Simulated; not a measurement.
# O8Be6Sr2, PBE: a self-consistent calculation at fixed positions

Program: an electronic-structure code (development build), plane waves with its own PAW datasets. The cell is a slab in vacuum. It was generated, and needn't be a real material.

## Input

Lengths are in Å, energies in eV and positions fractional. Keys for the starting density, mixing and convergence are left out.

```yaml
crystal:
  lattice:
    - [4.529677, 0.0, 0.0]
    - [-2.618551, -9.598698, 0.0]
    - [0.0, 0.0, 20.37461525]
  atoms:
    - { symbol: O, position: [0.070552, 0.858737, 0.5173208] }
    - { symbol: O, position: [0.337865, 0.393485, 0.54938198] }
    - { symbol: Be, position: [0.710295, 0.126578, 0.53717924] }
    - { symbol: Be, position: [0.902643, 0.533612, 0.44436558] }
    - { symbol: O, position: [0.837583, 0.060745, 0.47762881] }
    - { symbol: O, position: [0.124181, 0.598246, 0.50530829] }
    - { symbol: O, position: [0.380816, 0.128394, 0.5323615] }
    - { symbol: O, position: [0.636932, 0.653217, 0.56658901] }
    - { symbol: O, position: [0.33886, 0.016153, 0.41718579] }
    - { symbol: O, position: [0.593954, 0.539932, 0.44453751] }
    - { symbol: Sr, position: [0.562859, 0.801606, 0.46221059] }
    - { symbol: Sr, position: [0.306157, 0.26556, 0.42656081] }
    - { symbol: Be, position: [0.396085, 0.537687, 0.52074114] }
    - { symbol: Be, position: [0.270644, 0.239928, 0.58281421] }
    - { symbol: Be, position: [0.136189, 0.005276, 0.48357763] }
    - { symbol: Be, position: [0.014159, 0.723894, 0.55119494] }
kpoints:
  mp_grid: { grid: [4, 2, 1], shift: [0.0, 0.0, 0.0] }
magnetization:
  spin_polarized: false
scf:
  occupations: { method: fermi_dirac, width: 0.0123 }
  lower_state_search: "off"
hamiltonian:
  pseudopotentials: { kind: paw }
  xc: pbe
efield:
  axis: 3
  dipole_correction: true
basis:
  ecutwfc: 420
```

## Result

- Free energy: -12193.5187 eV per cell, -762.0949 eV per atom (its zero depends on the PAW datasets)
- Energy extrapolated to zero smearing: -12193.5176 eV per cell
- Valence electrons: 80
- k-points at the start of the run: 6
- Spin: not polarised

Electrons near each atom are the smooth valence density's integral over a sphere (radii in Å: O 0.95, Be 1.31, Sr 1.40). The spheres may overlap, only waves up to 11 Å⁻¹ are summed, and the values aren't ionic charges.

| Atom | Electrons |
|---|---|
| O 1 | 5.85 |
| O 2 | 5.70 |
| Be 3 | 3.62 |
| Be 4 | 3.84 |
| O 5 | 5.74 |
| O 6 | 5.82 |
| O 7 | 5.81 |
| O 8 | 5.64 |
| O 9 | 5.57 |
| O 10 | 5.75 |
| Sr 11 | 8.08 |
| Sr 12 | 8.01 |
| Be 13 | 4.94 |
| Be 14 | 2.60 |
| Be 15 | 4.75 |
| Be 16 | 3.81 |

Long-wave Fourier components of the smooth valence density, as its integral over the cell times exp(-iG·r), in electrons:

| h k l | d, Å | Re | Im |
|---|---|---|---|
| 0 0 1 | 20.375 | -75.0 | -4.68 |
| 0 0 2 | 10.187 | 61.5 | 7.73 |
| 0 1 0 | 9.599 | 2.12 | 3.01 |
| 0 1 1 | 8.683 | -4.14 | -7.20 |
| 0 1 -1 | 8.683 | 0.02 | 0.10 |
| 0 1 2 | 6.986 | 5.27 | 11.2 |
| 0 1 -2 | 6.986 | -1.29 | -1.38 |
| 0 0 3 | 6.792 | -43.0 | -8.21 |
| 0 1 3 | 5.544 | -5.17 | -13.6 |
| 0 1 -3 | 5.544 | 0.97 | 0.79 |
| 0 0 4 | 5.094 | 23.9 | 6.12 |
| 0 2 0 | 4.799 | 3.31 | -9.76 |
| 0 2 1 | 4.671 | -2.34 | 6.82 |
| 0 2 -1 | 4.671 | -4.10 | 11.6 |

This state isn't known to be the ground state.
